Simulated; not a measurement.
# Ag2F8Au2, a composed functional: a self-consistent calculation at fixed positions

Program: an electronic-structure code (development build), plane waves with its own PAW datasets. The cell is a slab in vacuum. It was generated, and needn't be a real material.

## Input

Lengths are in Å, energies in eV and positions fractional. Keys for the starting density, mixing and convergence are left out.

```yaml
crystal:
  lattice:
    - [8.307719, 0.0, 0.0]
    - [-4.30573, 9.919335, 0.0]
    - [0.0, 0.0, 18.61991542]
  atoms:
    - { symbol: Ag, position: [0.529515, 0.211754, 0.53548115] }
    - { symbol: Ag, position: [0.025383, 0.209539, 0.53968519] }
    - { symbol: F, position: [0.707054, 0.072221, 0.49551202] }
    - { symbol: F, position: [0.309151, 0.960574, 0.53396254] }
    - { symbol: F, position: [0.254868, 0.182735, 0.45650046] }
    - { symbol: F, position: [0.969463, 0.952871, 0.536836] }
    - { symbol: F, position: [0.227046, 0.469158, 0.54103625] }
    - { symbol: F, position: [0.513072, 0.700834, 0.464277] }
    - { symbol: F, position: [0.562645, 0.464929, 0.54349954] }
    - { symbol: F, position: [0.94765, 0.579401, 0.50183363] }
    - { symbol: Au, position: [0.6037, 0.883926, 0.48238206] }
    - { symbol: Au, position: [0.114147, 0.884285, 0.47950254] }
kpoints:
  mp_grid: { grid: [3, 2, 1], shift: [0.5, 0.0, 0.0] }
magnetization:
  spin_polarized: false
scf:
  occupations: { method: fermi_dirac }
  lower_state_search: "off"
hamiltonian:
  pseudopotentials: { kind: paw }
  xc: { exchange: r2scan, correlation: pbesol }
efield:
  axis: 3
  dipole_correction: true
  amplitude: 0.131
basis:
  ecutwfc: 500
```

## Result

- Free energy: -48046.8492 eV per cell, -4003.9041 eV per atom (its zero depends on the PAW datasets)
- Energy extrapolated to zero smearing: -48046.4689 eV per cell
- Valence electrons: 132
- k-points at the start of the run: 4
- Spin: not polarised

Electrons near each atom are the smooth valence density's integral over a sphere (radii in Å: Ag 1.40, F 0.96, Au 1.40). The spheres may overlap, only waves up to 11 Å⁻¹ are summed, and the values aren't ionic charges.

| Atom | Electrons |
|---|---|
| Ag 1 | 17.60 |
| Ag 2 | 17.59 |
| F 3 | 6.76 |
| F 4 | 6.77 |
| F 5 | 6.58 |
| F 6 | 6.67 |
| F 7 | 6.45 |
| F 8 | 6.70 |
| F 9 | 6.45 |
| F 10 | 6.46 |
| Au 11 | 18.09 |
| Au 12 | 17.88 |

Long-wave Fourier components of the smooth valence density, as the integral over the cell of the density times exp(-iG·r), in electrons:

| h k l | d, Å | Re | Im |
|---|---|---|---|
| 0 0 1 | 18.620 | -128 | 7.41 |
| 0 1 0 | 9.919 | 35.7 | -9.66 |
| 0 0 2 | 9.310 | 117 | -13.9 |
| 0 1 1 | 8.755 | -24.8 | 6.44 |
| 0 1 -1 | 8.755 | -45.1 | 11.1 |
| 1 -1 0 | 7.704 | 7.32 | 0.07 |
| 1 0 0 | 7.621 | -4.29 | -7.23 |
| 1 -1 1 | 7.119 | -5.84 | 0.34 |
| 1 -1 -1 | 7.119 | -7.38 | -0.36 |
| 1 0 1 | 7.053 | 4.27 | 8.27 |
| 1 0 -1 | 7.053 | 3.94 | 5.03 |
| 0 1 2 | 6.788 | 13.5 | -1.84 |
| 0 1 -2 | 6.788 | 52.0 | -10.6 |
| 0 0 3 | 6.207 | -99.8 | 18.7 |

This state isn't known to be the ground state.
